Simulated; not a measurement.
# Bi4Co4O12, PBE +U: a self-consistent calculation at fixed positions

Program: an electronic-structure code (development build), plane waves with its own PAW datasets. The cell is a known structure type with other elements put in, at an estimated volume. It was generated, and needn't be a real material. It carries a charge of +1 e.

## Input

Lengths are in Å, energies in eV and positions fractional. Keys for the starting density, mixing and convergence are left out.

```yaml
crystal:
  lattice:
    - [0.0, 9.79121003, 0.0]
    - [-2.82648293, 1.631868, 4.69097528]
    - [2.82648293, 1.631868, 4.69097528]
  atoms:
    - { symbol: Bi, position: [0.0, 0.0, 0.0], spin: 0.0 }
    - { symbol: Bi, position: [0.5, 0.5, 0.5], spin: 0.0 }
    - { symbol: Bi, position: [0.25, 0.25, 0.25], spin: 0.0 }
    - { symbol: Bi, position: [0.75, 0.75, 0.75], spin: 0.0 }
    - { symbol: Co, position: [0.389375, 0.831875, 0.831875], spin: 3.0 }
    - { symbol: Co, position: [0.889375, 0.331875, 0.331875], spin: 3.0 }
    - { symbol: Co, position: [0.139375, 0.581875, 0.581875], spin: -3.0 }
    - { symbol: Co, position: [0.639375, 0.081875, 0.081875], spin: -3.0 }
    - { symbol: O, position: [0.03201, 0.49007, 0.36917], spin: 0.0 }
    - { symbol: O, position: [0.53201, 0.99007, 0.86917], spin: 0.0 }
    - { symbol: O, position: [0.23896, 0.16222, 0.69702], spin: 0.0 }
    - { symbol: O, position: [0.73896, 0.66222, 0.19702], spin: 0.0 }
    - { symbol: O, position: [0.29941, 0.63657, 0.22267], spin: 0.0 }
    - { symbol: O, position: [0.79941, 0.13657, 0.72267], spin: 0.0 }
    - { symbol: O, position: [0.04941, 0.97267, 0.38657], spin: 0.0 }
    - { symbol: O, position: [0.54941, 0.47267, 0.88657], spin: 0.0 }
    - { symbol: O, position: [0.28201, 0.61917, 0.74007], spin: 0.0 }
    - { symbol: O, position: [0.78201, 0.11917, 0.24007], spin: 0.0 }
    - { symbol: O, position: [0.48896, 0.94702, 0.41222], spin: 0.0 }
    - { symbol: O, position: [0.98896, 0.44702, 0.91222], spin: 0.0 }
kpoints:
  mp_grid: { grid: [2, 4, 4], shift: [0.5, 0.0, 0.0] }
magnetization:
  spin_polarized: true
scf:
  occupations: { method: fermi_dirac }
hamiltonian:
  pseudopotentials: { kind: paw }
  xc: pbe
  hubbard:
    projectors: all-electron-ortho-atomic
    sites: [{ species: Co, l: d, u_eff: 2.29 }]
total_charge: 1
basis:
  ecutwfc: 420
```

## Result

- Free energy: -76895.2922 eV per cell, -3844.7646 eV per atom (its zero depends on the PAW datasets)
- Energy extrapolated to zero smearing: -76895.1887 eV per cell
- Valence electrons: 199
- k-points at the start of the run: 16
- Spin: collinear
- Total spin moment of the cell: about 0.0 μB

Electrons near each atom are the smooth valence density's integral over a sphere (radii in Å: Bi 1.40, Co 1.39, O 0.95). The spheres may overlap, only waves up to 11 Å⁻¹ are summed, and the values aren't ionic charges. The spin moments are the program's own, from other spheres that don't overlap.

| Atom | Electrons | Spin moment, μB |
|---|---|---|
| Bi 1 | 12.55 | 0.00 |
| Bi 2 | 12.55 | 0.00 |
| Bi 3 | 12.55 | 0.00 |
| Bi 4 | 12.55 | 0.00 |
| Co 5 | 16.59 | 2.71 |
| Co 6 | 16.59 | 2.71 |
| Co 7 | 16.59 | -2.71 |
| Co 8 | 16.59 | -2.71 |
| O 9 | 5.59 | 0.10 |
| O 10 | 5.59 | 0.10 |
| O 11 | 5.59 | 0.10 |
| O 12 | 5.59 | 0.10 |
| O 13 | 5.59 | 0.10 |
| O 14 | 5.59 | 0.10 |
| O 15 | 5.59 | -0.10 |
| O 16 | 5.59 | -0.10 |
| O 17 | 5.59 | -0.10 |
| O 18 | 5.59 | -0.10 |
| O 19 | 5.59 | -0.10 |
| O 20 | 5.59 | -0.10 |

Long-wave Fourier components of the smooth valence density, as the integral over the cell of the density times exp(-iG·r), in electrons:

| h k l | d, Å | Re | Im |
|---|---|---|---|
| 1 0 -1 | 4.019 | -24.3 | 32.9 |
| 1 -1 0 | 4.019 | -24.3 | 32.9 |
| 2 1 1 | 4.019 | -24.3 | -32.9 |
| 1 1 2 | 2.857 | 56.7 | 19.5 |
| 1 2 1 | 2.857 | 56.7 | 19.5 |
| 2 -1 -1 | 2.857 | 56.7 | -19.5 |
| 0 1 -1 | 2.826 | 58.3 | 0.00 |
| 3 0 1 | 2.826 | 58.3 | 0.00 |
| 3 1 0 | 2.826 | 58.3 | 0.00 |
| 0 0 2 | 2.421 | -16.6 | 13.5 |
| 0 2 0 | 2.421 | 16.6 | -13.5 |
| 3 0 -1 | 2.421 | 16.6 | 13.5 |
| 3 -1 0 | 2.421 | -16.6 | -13.5 |
| 3 1 2 | 2.421 | 16.6 | -13.5 |

This state isn't known to be the ground state.
